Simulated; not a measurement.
# Ag4Ta2S8Se2, PBE: a self-consistent calculation at fixed positions

Program: an electronic-structure code (development build), plane waves with its own PAW datasets. The cell is a known structure type with other elements put in, then strained and with its atoms displaced. It was generated, and needn't be a real material.

## Input

Lengths are in Å, energies in eV and positions fractional. Keys for the starting density, mixing and convergence are left out.

```yaml
crystal:
  lattice:
    - [-7.229621, -0.033171, -0.066692]
    - [0.048931, 0.018117, 5.726488]
    - [0.064821, 9.404033, 2.893286]
  atoms:
    - { symbol: Ag, position: [0.756088, 0.833966, 0.217733] }
    - { symbol: Ag, position: [0.258034, 0.028336, 0.79236] }
    - { symbol: Ta, position: [0.775938, 0.321422, 0.204332] }
    - { symbol: Ta, position: [0.248607, 0.536326, 0.788396] }
    - { symbol: S, position: [0.732051, 0.427686, 0.44248] }
    - { symbol: S, position: [0.280927, 0.86388, 0.562073] }
    - { symbol: Se, position: [0.753918, 0.838983, 0.631341] }
    - { symbol: Se, position: [0.241333, 0.428398, 0.386771] }
    - { symbol: S, position: [0.772327, 0.660575, 0.994704] }
    - { symbol: S, position: [0.233279, 0.687375, 0.021715] }
    - { symbol: Ag, position: [0.983544, 0.43096, 0.001277] }
    - { symbol: Ag, position: [0.49148, 0.378139, 0.008692] }
    - { symbol: S, position: [0.978999, 0.04515, 0.200174] }
    - { symbol: S, position: [0.996043, 0.309398, 0.782965] }
    - { symbol: S, position: [0.494205, 0.049652, 0.20547] }
    - { symbol: S, position: [0.50831, 0.291957, 0.803091] }
kpoints:
  mp_grid: { grid: [3, 4, 2], shift: [0.5, 0.5, 0.5] }
magnetization:
  spin_polarized: false
scf:
  occupations: { method: methfessel_paxton, width: 0.057 }
  lower_state_search: "off"
hamiltonian:
  pseudopotentials: { kind: paw }
  xc: pbe
basis:
  ecutwfc: 420
```

## Result

- Free energy: -68375.5101 eV per cell, -4273.4694 eV per atom (its zero depends on the PAW datasets)
- Energy extrapolated to zero smearing: -68375.5094 eV per cell
- Valence electrons: 182
- k-points at the start of the run: 12
- Spin: not polarised

Electrons near each atom are the smooth valence density's integral over a sphere (radii in Å: Ag 1.40, Ta 1.40, S 1.32, Se 1.40). The spheres may overlap, only waves up to 11 Å⁻¹ are summed, and the values aren't ionic charges.

| Atom | Electrons |
|---|---|
| Ag 1 | 18.69 |
| Ag 2 | 18.22 |
| Ta 3 | 11.52 |
| Ta 4 | 11.39 |
| S 5 | 4.99 |
| S 6 | 5.06 |
| Se 7 | 14.48 |
| Se 8 | 14.48 |
| S 9 | 5.79 |
| S 10 | 5.29 |
| Ag 11 | 18.89 |
| Ag 12 | 18.53 |
| S 13 | 6.05 |
| S 14 | 5.47 |
| S 15 | 5.47 |
| S 16 | 5.55 |

Long-wave Fourier components of the smooth valence density, as its integral over the cell times exp(-iG·r), in electrons:

| h k l | d, Å | Re | Im |
|---|---|---|---|
| 0 0 1 | 9.395 | 35.6 | -0.37 |
| 1 0 0 | 7.229 | 2.40 | 1.65 |
| 1 0 -1 | 5.753 | -33.9 | 3.88 |
| 1 0 1 | 5.705 | 37.0 | -0.89 |
| 0 1 1 | 5.487 | -24.7 | -10.1 |
| 0 1 0 | 5.468 | -21.2 | -10.1 |
| 0 0 2 | 4.697 | -11.7 | -2.53 |
| 1 -1 -1 | 4.412 | -23.6 | -14.9 |
| 1 -1 0 | 4.391 | 11.6 | 4.61 |
| 1 1 0 | 4.331 | -22.5 | 13.1 |
| 1 1 1 | 4.330 | 16.9 | -5.76 |
| 0 1 2 | 4.239 | -21.6 | -30.8 |
| 0 1 -1 | 4.213 | -16.4 | -25.1 |
| 1 0 -2 | 3.955 | -41.7 | -2.19 |

This state isn't known to be the ground state.
